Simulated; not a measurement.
# Pb6Ce2, PBE: a self-consistent calculation at fixed positions

Program: an electronic-structure code (development build), plane waves with its own PAW datasets. The cell is a known structure type with other elements put in, at an estimated volume. It was generated, and needn't be a real material.

## Input

Lengths are in Å, energies in eV and positions fractional. Keys for the starting density, mixing and convergence are left out.

```yaml
crystal:
  lattice:
    - [4.94858686, 4.94858686, 0.0]
    - [4.94858686, -4.94858686, 0.0]
    - [0.0, 0.0, 4.94858686]
  atoms:
    - { symbol: Pb, position: [0.25, 0.75, 0.5] }
    - { symbol: Pb, position: [0.75, 0.25, 0.5] }
    - { symbol: Pb, position: [0.25, 0.25, 0.5] }
    - { symbol: Pb, position: [0.75, 0.75, 0.5] }
    - { symbol: Pb, position: [0.0, 0.5, 0.0] }
    - { symbol: Pb, position: [0.5, 0.0, 0.0] }
    - { symbol: Ce, position: [0.0, 0.0, 0.0], spin: 1.0 }
    - { symbol: Ce, position: [0.5, 0.5, 0.0], spin: -1.0 }
kpoints:
  mp_grid: { grid: [3, 3, 4], shift: [0.0, 0.0, 0.5] }
magnetization:
  spin_polarized: true
scf:
  occupations: { method: gaussian, width: 0.1533 }
hamiltonian:
  pseudopotentials: { kind: paw }
  xc: pbe
basis:
  ecutwfc: 420
```

## Result

- Free energy: -84592.7074 eV per cell, -10574.0884 eV per atom (its zero depends on the PAW datasets)
- Energy extrapolated to zero smearing: -84592.6248 eV per cell
- Valence electrons: 108
- k-points at the start of the run: 6
- Spin: collinear
- Total spin moment of the cell: about 0.0 μB

Electrons near each atom are the smooth valence density's integral over a sphere (radii in Å: Pb 1.40, Ce 1.40). The spheres may overlap, only waves up to 11 Å⁻¹ are summed, and the values aren't ionic charges. The spin moments are the program's own, from other spheres that don't overlap.

| Atom | Electrons | Spin moment, μB |
|---|---|---|
| Pb 1 | 12.04 | 0.00 |
| Pb 2 | 12.04 | 0.00 |
| Pb 3 | 12.04 | 0.00 |
| Pb 4 | 12.04 | 0.00 |
| Pb 5 | 12.03 | 0.00 |
| Pb 6 | 12.03 | 0.00 |
| Ce 7 | 9.31 | 0.98 |
| Ce 8 | 9.31 | -0.98 |

Long-wave Fourier components of the smooth valence density, as its integral over the cell times exp(-iG·r), in electrons:

| h k l | d, Å | Re | Im |
|---|---|---|---|
| 0 0 1 | 4.949 | -5.40 | 0.00 |
| 1 1 0 | 4.949 | -5.41 | 0.00 |
| 1 -1 0 | 4.949 | -5.41 | 0.00 |
| 0 2 0 | 3.499 | -5.97 | 0.00 |
| 1 1 1 | 3.499 | -5.95 | 0.00 |
| 1 1 -1 | 3.499 | -5.95 | 0.00 |
| 1 -1 1 | 3.499 | -5.95 | 0.00 |
| 1 -1 -1 | 3.499 | -5.95 | 0.00 |
| 2 0 0 | 3.499 | -5.97 | 0.00 |
| 0 2 1 | 2.857 | 50.8 | 0.00 |
| 0 2 -1 | 2.857 | 50.8 | 0.00 |
| 2 0 1 | 2.857 | 50.8 | 0.00 |
| 2 0 -1 | 2.857 | 50.8 | 0.00 |
| 0 0 2 | 2.474 | 41.7 | 0.00 |

This state isn't known to be the ground state. An open f shell has many self-consistent states, and a run often ends in a higher one.
